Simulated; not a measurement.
# Hg2GeCl4, a composed functional: a self-consistent calculation at fixed positions

Program: an electronic-structure code (development build), plane waves with its own PAW datasets. The cell is a known structure type with other elements put in, at an estimated volume. It was generated, and needn't be a real material.

## Input

Lengths are in Å, energies in eV and positions fractional. Keys for the starting density, mixing and convergence are left out.

```yaml
crystal:
  lattice:
    - [0.0, 5.667998, 0.0]
    - [5.667998, 0.0, 0.0]
    - [2.833999, 2.833999, -5.618451]
  atoms:
    - { symbol: Hg, position: [0.75, 0.25, 0.5] }
    - { symbol: Hg, position: [0.5, 0.5, 0.0] }
    - { symbol: Ge, position: [0.25, 0.75, 0.5] }
    - { symbol: Cl, position: [0.1197, 0.6891, 0.2354] }
    - { symbol: Cl, position: [0.3109, 0.3551, 0.7646] }
    - { symbol: Cl, position: [0.6449, 0.0755, 0.2354] }
    - { symbol: Cl, position: [0.9245, 0.8803, 0.7646] }
kpoints:
  mp_grid: { grid: [4, 4, 3], shift: [0.0, 0.0, 0.0] }
magnetization:
  spin_polarized: false
scf:
  occupations: { method: fermi_dirac }
  lower_state_search: "off"
hamiltonian:
  pseudopotentials: { kind: paw }
  xc: { exchange: r2scan, correlation: pbesol }
basis:
  ecutwfc: 500
```

## Result

- Free energy: -36339.5260 eV per cell, -5191.3609 eV per atom (its zero depends on the PAW datasets)
- Energy extrapolated to zero smearing: -36339.4640 eV per cell
- Valence electrons: 82
- k-points at the start of the run: 26
- Spin: not polarised

Electrons near each atom are the smooth valence density's integral over a sphere (radii in Å: Hg 1.40, Ge 1.40, Cl 1.28). The spheres may overlap, only waves up to 11 Å⁻¹ are summed, and the values aren't ionic charges.

| Atom | Electrons |
|---|---|
| Hg 1 | 18.48 |
| Hg 2 | 18.49 |
| Ge 3 | 12.79 |
| Cl 4 | 6.28 |
| Cl 5 | 6.28 |
| Cl 6 | 6.28 |
| Cl 7 | 6.28 |

Long-wave Fourier components of the smooth valence density, as its integral over the cell times exp(-iG·r), in electrons:

| h k l | d, Å | Re | Im |
|---|---|---|---|
| 0 0 1 | 5.619 | -9.98 | 0.00 |
| 0 1 0 | 5.061 | -13.1 | -2.84 |
| 0 1 1 | 5.061 | -13.1 | 2.84 |
| 1 0 0 | 5.061 | -13.1 | 2.84 |
| 1 0 1 | 5.061 | -13.1 | -2.84 |
| 1 1 1 | 4.008 | -10.4 | 0.00 |
| 1 -1 0 | 4.008 | -10.4 | 0.00 |
| 1 1 0 | 3.263 | 36.8 | 14.6 |
| 1 1 2 | 3.263 | 36.8 | -14.6 |
| 1 -1 1 | 3.263 | 36.8 | 14.6 |
| 1 -1 -1 | 3.263 | 36.8 | -14.6 |
| 0 1 2 | 3.125 | -14.8 | -4.76 |
| 0 1 -1 | 3.125 | -14.8 | 4.76 |
| 1 0 2 | 3.125 | -14.8 | 4.76 |

This state isn't known to be the ground state.
